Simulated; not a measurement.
# I2Nb, r2SCAN: a self-consistent calculation at fixed positions

Program: an electronic-structure code (development build), plane waves with its own PAW datasets. The cell is a known structure type with other elements put in, at an estimated volume. It was generated, and needn't be a real material.

## Input

Lengths are in Å, energies in eV and positions fractional. Keys for the starting density, mixing and convergence are left out.

```yaml
crystal:
  lattice:
    - [4.78067636, 0.0, 0.0]
    - [-2.39033767, 4.14018859, 0.0]
    - [0.0, 0.0, 5.02662726]
  atoms:
    - { symbol: I, position: [0.3333, 0.6667, 0.5] }
    - { symbol: I, position: [0.6666, 0.3333, 0.5] }
    - { symbol: Nb, position: [0.0, 0.0, 0.0] }
kpoints:
  mp_grid: { grid: [4, 4, 4], shift: [0.0, 0.0, 0.0] }
magnetization:
  spin_polarized: false
scf:
  occupations: { method: fermi_dirac }
  lower_state_search: "off"
hamiltonian:
  pseudopotentials: { kind: paw }
  xc: r2scan
basis:
  ecutwfc: 500
```

## Result

- Free energy: -19611.1124 eV per cell, -6537.0375 eV per atom (its zero depends on the PAW datasets)
- Energy extrapolated to zero smearing: -19610.9723 eV per cell
- Valence electrons: 47
- k-points at the start of the run: 21
- Spin: not polarised

Electrons near each atom are the smooth valence density's integral over a sphere (radii in Å: I 1.40, Nb 1.40). The spheres may overlap, only waves up to 11 Å⁻¹ are summed, and the values aren't ionic charges.

| Atom | Electrons |
|---|---|
| I 1 | 15.20 |
| I 2 | 15.20 |
| Nb 3 | 10.87 |

Long-wave Fourier components of the smooth valence density, as its integral over the cell times exp(-iG·r), in electrons:

| h k l | d, Å | Re | Im |
|---|---|---|---|
| 0 0 1 | 5.027 | -17.6 | 0.00 |
| 0 1 0 | 4.140 | -3.74 | 0.00 |
| 1 0 0 | 4.140 | -3.75 | 0.00 |
| 1 -1 0 | 4.140 | -3.75 | 0.00 |
| 0 1 1 | 3.196 | 17.7 | 0.00 |
| 0 1 -1 | 3.196 | 17.7 | 0.00 |
| 1 0 1 | 3.196 | 17.7 | 0.00 |
| 1 0 -1 | 3.196 | 17.7 | 0.00 |
| 1 -1 1 | 3.196 | 17.7 | 0.00 |
| 1 -1 -1 | 3.196 | 17.7 | 0.00 |
| 0 0 2 | 2.513 | 22.6 | 0.00 |
| 1 1 0 | 2.390 | 21.4 | 0.01 |
| 1 -2 0 | 2.390 | 21.4 | 0.01 |
| 2 -1 0 | 2.390 | 21.4 | 0.01 |

This state isn't known to be the ground state.
